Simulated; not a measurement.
# SBr2, PBE: a self-consistent calculation at fixed positions

Program: an electronic-structure code (development build), plane waves with its own PAW datasets. The cell is a known structure type with other elements put in, at an estimated volume. It was generated, and needn't be a real material.

## Input

Lengths are in Å, energies in eV and positions fractional. Keys for the starting density, mixing and convergence are left out.

```yaml
crystal:
  lattice:
    - [3.823441, 0.0, 0.0]
    - [-1.91172, 3.3112, 0.0]
    - [0.0, -2.207463, 6.233825]
  atoms:
    - { symbol: S, position: [0.0, 0.0, 0.0] }
    - { symbol: Br, position: [0.25, 0.5, 0.75] }
    - { symbol: Br, position: [0.75, 0.5, 0.25] }
kpoints:
  mp_grid: { grid: [6, 6, 3], shift: [0.0, 0.5, 0.5] }
magnetization:
  spin_polarized: false
scf:
  occupations: { method: fermi_dirac }
  lower_state_search: "off"
hamiltonian:
  pseudopotentials: { kind: paw }
  xc: pbe
basis:
  ecutwfc: 420
```

## Result

- Free energy: -6466.4593 eV per cell, -2155.4864 eV per atom (its zero depends on the PAW datasets)
- Energy extrapolated to zero smearing: -6466.3872 eV per cell
- Valence electrons: 20
- k-points at the start of the run: 33
- Spin: not polarised

Electrons near each atom are the smooth valence density's integral over a sphere (radii in Å: S 1.32, Br 1.40). The spheres may overlap, only waves up to 11 Å⁻¹ are summed, and the values aren't ionic charges.

| Atom | Electrons |
|---|---|
| S 1 | 4.94 |
| Br 2 | 5.91 |
| Br 3 | 5.91 |

Long-wave Fourier components of the smooth valence density, as its integral over the cell times exp(-iG·r), in electrons:

| h k l | d, Å | Re | Im |
|---|---|---|---|
| 0 0 1 | 6.234 | 4.83 | 0.00 |
| 0 1 -1 | 3.260 | 2.82 | 0.00 |
| 1 0 0 | 3.260 | 2.82 | 0.00 |
| 1 -1 0 | 3.260 | 2.82 | 0.00 |
| 0 1 0 | 3.121 | -3.34 | 0.00 |
| 1 0 -1 | 3.121 | -3.34 | 0.00 |
| 1 -1 1 | 3.121 | -3.34 | 0.00 |
| 0 0 2 | 3.117 | -3.33 | 0.00 |
| 0 1 -2 | 2.702 | 6.53 | 0.00 |
| 1 0 1 | 2.702 | 6.52 | 0.00 |
| 1 -1 -1 | 2.702 | 6.52 | 0.00 |
| 0 1 1 | 2.479 | 1.62 | 0.00 |
| 1 0 -2 | 2.479 | 1.62 | 0.00 |
| 1 -1 2 | 2.479 | 1.62 | 0.00 |

This state isn't known to be the ground state.
